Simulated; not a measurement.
# Cr6Tb2, r2SCAN: a self-consistent calculation at fixed positions

Program: an electronic-structure code (development build), plane waves with its own PAW datasets. The cell is a known structure type with other elements put in, at an estimated volume. It was generated, and needn't be a real material.

## Input

Lengths are in Å, energies in eV and positions fractional. Keys for the starting density, mixing and convergence are left out.

```yaml
crystal:
  lattice:
    - [3.98254271, 0.0, 0.0]
    - [0.0, 7.96508542, 0.0]
    - [0.0, 0.0, 3.98254271]
  atoms:
    - { symbol: Cr, position: [0.0, 0.25, 0.5], spin: 3.0 }
    - { symbol: Cr, position: [0.0, 0.75, 0.5], spin: -3.0 }
    - { symbol: Cr, position: [0.5, 0.0, 0.5], spin: 3.0 }
    - { symbol: Cr, position: [0.5, 0.5, 0.5], spin: -3.0 }
    - { symbol: Cr, position: [0.5, 0.25, 0.0], spin: 3.0 }
    - { symbol: Cr, position: [0.5, 0.75, 0.0], spin: -3.0 }
    - { symbol: Tb, position: [0.0, 0.0, 0.0], spin: 6.0 }
    - { symbol: Tb, position: [0.0, 0.5, 0.0], spin: -6.0 }
kpoints:
  mp_grid: { grid: [5, 3, 5], shift: [0.5, 0.0, 0.5] }
magnetization:
  spin_polarized: true
scf:
  occupations: { method: cold, width: 0.0165 }
hamiltonian:
  pseudopotentials: { kind: paw }
  xc: r2scan
basis:
  ecutwfc: 500
```

## Result

- Free energy: -40205.4267 eV per cell, -5025.6783 eV per atom (its zero depends on the PAW datasets)
- Energy extrapolated to zero smearing: -40205.4267 eV per cell
- Valence electrons: 122
- k-points at the start of the run: 38 (the crystal's symmetry wasn't imposed)
- Spin: collinear
- Total spin moment of the cell: about 0.2 μB

Electrons near each atom are the smooth valence density's integral over a sphere (radii in Å: Cr 1.40, Tb 1.40). The spheres may overlap, only waves up to 11 Å⁻¹ are summed, and the values aren't ionic charges. The spin moments are the program's own, from other spheres that don't overlap.

| Atom | Electrons | Spin moment, μB |
|---|---|---|
| Cr 1 | 13.40 | 3.32 |
| Cr 2 | 13.40 | 3.32 |
| Cr 3 | 13.40 | -3.26 |
| Cr 4 | 13.40 | 3.27 |
| Cr 5 | 13.40 | -3.28 |
| Cr 6 | 13.40 | -3.28 |
| Tb 7 | 17.17 | 6.17 |
| Tb 8 | 17.17 | -6.16 |

Long-wave Fourier components of the smooth valence density, as its integral over the cell times exp(-iG·r), in electrons:

| h k l | d, Å | Re | Im |
|---|---|---|---|
| 0 0 1 | 3.982 | 5.80 | 0.00 |
| 0 2 0 | 3.982 | 5.81 | 0.00 |
| 1 0 0 | 3.982 | 5.80 | 0.00 |
| 0 2 1 | 2.816 | 3.84 | 0.00 |
| 0 2 -1 | 2.816 | 3.84 | 0.00 |
| 1 0 1 | 2.816 | 3.86 | 0.00 |
| 1 0 -1 | 2.816 | 3.86 | 0.00 |
| 1 2 0 | 2.816 | 3.85 | 0.00 |
| 1 -2 0 | 2.816 | 3.85 | 0.00 |
| 1 2 1 | 2.299 | 63.3 | 0.00 |
| 1 2 -1 | 2.299 | 63.3 | 0.00 |
| 1 -2 1 | 2.299 | 63.3 | 0.00 |
| 1 -2 -1 | 2.299 | 63.3 | 0.00 |
| 0 3 1 | 2.209 | 0.08 | 0.00 |

This state isn't known to be the ground state. An open f shell has many self-consistent states, and a run often ends in a higher one.
